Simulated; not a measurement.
# Ho2Rb2Se8, PBE: a self-consistent calculation at fixed positions

Program: an electronic-structure code (development build), plane waves with its own PAW datasets. The cell is a known structure type with other elements put in, then strained and with its atoms displaced. It was generated, and needn't be a real material.

## Input

Lengths are in Å, energies in eV and positions fractional. Keys for the starting density, mixing and convergence are left out.

```yaml
crystal:
  lattice:
    - [6.525926, 0.144686, 0.022088]
    - [0.144686, 6.820852, 0.290441]
    - [0.028892, 0.379913, 8.432551]
  atoms:
    - { symbol: Ho, position: [0.275342, 0.241345, 0.493656] }
    - { symbol: Ho, position: [0.735928, 0.774788, 0.502709] }
    - { symbol: Rb, position: [0.228471, 0.250578, 0.992655] }
    - { symbol: Rb, position: [0.788022, 0.76164, 0.011844] }
    - { symbol: Se, position: [0.597332, 0.091415, 0.290031] }
    - { symbol: Se, position: [0.399409, 0.604779, 0.276209] }
    - { symbol: Se, position: [0.901193, 0.379429, 0.283902] }
    - { symbol: Se, position: [0.052743, 0.900709, 0.31775] }
    - { symbol: Se, position: [0.624865, 0.375211, 0.726185] }
    - { symbol: Se, position: [0.425883, 0.864883, 0.718455] }
    - { symbol: Se, position: [0.90078, 0.059574, 0.731812] }
    - { symbol: Se, position: [0.107284, 0.590864, 0.697672] }
kpoints:
  mp_grid: { grid: [3, 3, 2], shift: [0.5, 0.0, 0.5] }
magnetization:
  spin_polarized: false
scf:
  occupations: { method: fermi_dirac }
  lower_state_search: "off"
hamiltonian:
  pseudopotentials: { kind: paw }
  xc: pbe
basis:
  ecutwfc: 420
```

## Result

- Free energy: -72931.1405 eV per cell, -6077.5950 eV per atom (its zero depends on the PAW datasets)
- Energy extrapolated to zero smearing: -72930.3902 eV per cell
- Valence electrons: 188
- k-points at the start of the run: 9
- Spin: not polarised

Electrons near each atom are the smooth valence density's integral over a sphere (radii in Å: Ho 1.40, Rb 1.40, Se 1.40). The spheres may overlap, only waves up to 11 Å⁻¹ are summed, and the values aren't ionic charges.

| Atom | Electrons |
|---|---|
| Ho 1 | 18.77 |
| Ho 2 | 18.88 |
| Rb 3 | 7.47 |
| Rb 4 | 7.48 |
| Se 5 | 14.87 |
| Se 6 | 14.76 |
| Se 7 | 14.75 |
| Se 8 | 14.83 |
| Se 9 | 14.74 |
| Se 10 | 14.82 |
| Se 11 | 14.80 |
| Se 12 | 14.77 |

Long-wave Fourier components of the smooth valence density, as its integral over the cell times exp(-iG·r), in electrons:

| h k l | d, Å | Re | Im |
|---|---|---|---|
| 0 0 1 | 8.409 | -50.7 | 0.33 |
| 0 1 0 | 6.796 | 7.00 | 2.56 |
| 1 0 0 | 6.521 | -0.04 | 6.73 |
| 0 1 1 | 5.527 | -8.65 | -3.03 |
| 1 0 1 | 5.163 | 2.48 | -0.48 |
| 1 0 -1 | 5.143 | 3.01 | 2.18 |
| 0 1 -1 | 5.074 | -1.27 | -3.32 |
| 1 1 0 | 4.810 | -8.58 | 9.96 |
| 1 -1 0 | 4.608 | 11.4 | 8.89 |
| 1 1 1 | 4.297 | 14.2 | -3.80 |
| 0 0 2 | 4.204 | -46.8 | 6.27 |
| 1 -1 -1 | 4.140 | -12.7 | 3.26 |
| 1 1 -1 | 4.063 | 14.1 | -7.05 |
| 1 -1 1 | 3.948 | -11.5 | -2.22 |

This state isn't known to be the ground state.
